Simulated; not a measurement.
# Mo6Os2, a composed functional: a self-consistent calculation at fixed positions

Program: an electronic-structure code (development build), plane waves with its own PAW datasets. The cell matches entry 1538601 of the Crystallography Open Database, at 1.014 times its volume per atom.

## Input

Lengths are in Å, energies in eV and positions fractional. Keys for the starting density, mixing and convergence are left out.

```yaml
crystal:
  lattice:
    - [4.99112651, 0.0, 0.0]
    - [0.0, 4.99112651, 0.0]
    - [0.0, 0.0, 4.99112651]
  atoms:
    - { symbol: Mo, position: [0.25, 0.0, 0.5] }
    - { symbol: Mo, position: [0.5, 0.75, 0.0] }
    - { symbol: Mo, position: [0.75, 0.0, 0.5] }
    - { symbol: Mo, position: [0.5, 0.25, 0.0] }
    - { symbol: Mo, position: [0.0, 0.5, 0.75] }
    - { symbol: Mo, position: [0.0, 0.5, 0.25] }
    - { symbol: Os, position: [0.0, 0.0, 0.0] }
    - { symbol: Os, position: [0.5, 0.5, 0.5] }
kpoints:
  mp_grid: { grid: [4, 4, 4], shift: [0.5, 0.5, 0.5] }
magnetization:
  spin_polarized: false
scf:
  occupations: { method: gaussian, width: 0.1118 }
  lower_state_search: "off"
hamiltonian:
  pseudopotentials: { kind: paw }
  xc: { exchange: { rpw86: 0.78, pbe: 0.22 }, correlation: lyp }
basis:
  ecutwfc: 420
```

## Result

- Free energy: -52772.8320 eV per cell, -6596.6040 eV per atom (its zero depends on the PAW datasets)
- Energy extrapolated to zero smearing: -52772.8189 eV per cell
- Valence electrons: 116
- k-points at the start of the run: 4
- Spin: not polarised

Electrons near each atom are the smooth valence density's integral over a sphere (radii in Å: Mo 1.40, Os 1.40). The spheres may overlap, only waves up to 11 Å⁻¹ are summed, and the values aren't ionic charges.

| Atom | Electrons |
|---|---|
| Mo 1 | 12.92 |
| Mo 2 | 12.92 |
| Mo 3 | 12.92 |
| Mo 4 | 12.92 |
| Mo 5 | 12.92 |
| Mo 6 | 12.92 |
| Os 7 | 15.04 |
| Os 8 | 15.04 |

Long-wave Fourier components of the smooth valence density, as its integral over the cell times exp(-iG·r), in electrons:

| h k l | d, Å | Re | Im |
|---|---|---|---|
| 0 1 1 | 3.529 | 3.06 | 0.00 |
| 0 1 -1 | 3.529 | 3.06 | 0.00 |
| 1 0 1 | 3.529 | 3.06 | 0.00 |
| 1 0 -1 | 3.529 | 3.06 | 0.00 |
| 1 1 0 | 3.529 | 3.06 | 0.00 |
| 1 -1 0 | 3.529 | 3.06 | 0.00 |
| 0 0 2 | 2.496 | 27.1 | 0.00 |
| 0 2 0 | 2.496 | 27.1 | 0.00 |
| 2 0 0 | 2.496 | 27.1 | 0.00 |
| 0 1 2 | 2.232 | 20.9 | 0.00 |
| 0 1 -2 | 2.232 | 20.9 | 0.00 |
| 0 2 1 | 2.232 | -20.9 | 0.00 |
| 0 2 -1 | 2.232 | -20.9 | 0.00 |
| 1 0 2 | 2.232 | -20.9 | 0.00 |

This state isn't known to be the ground state.
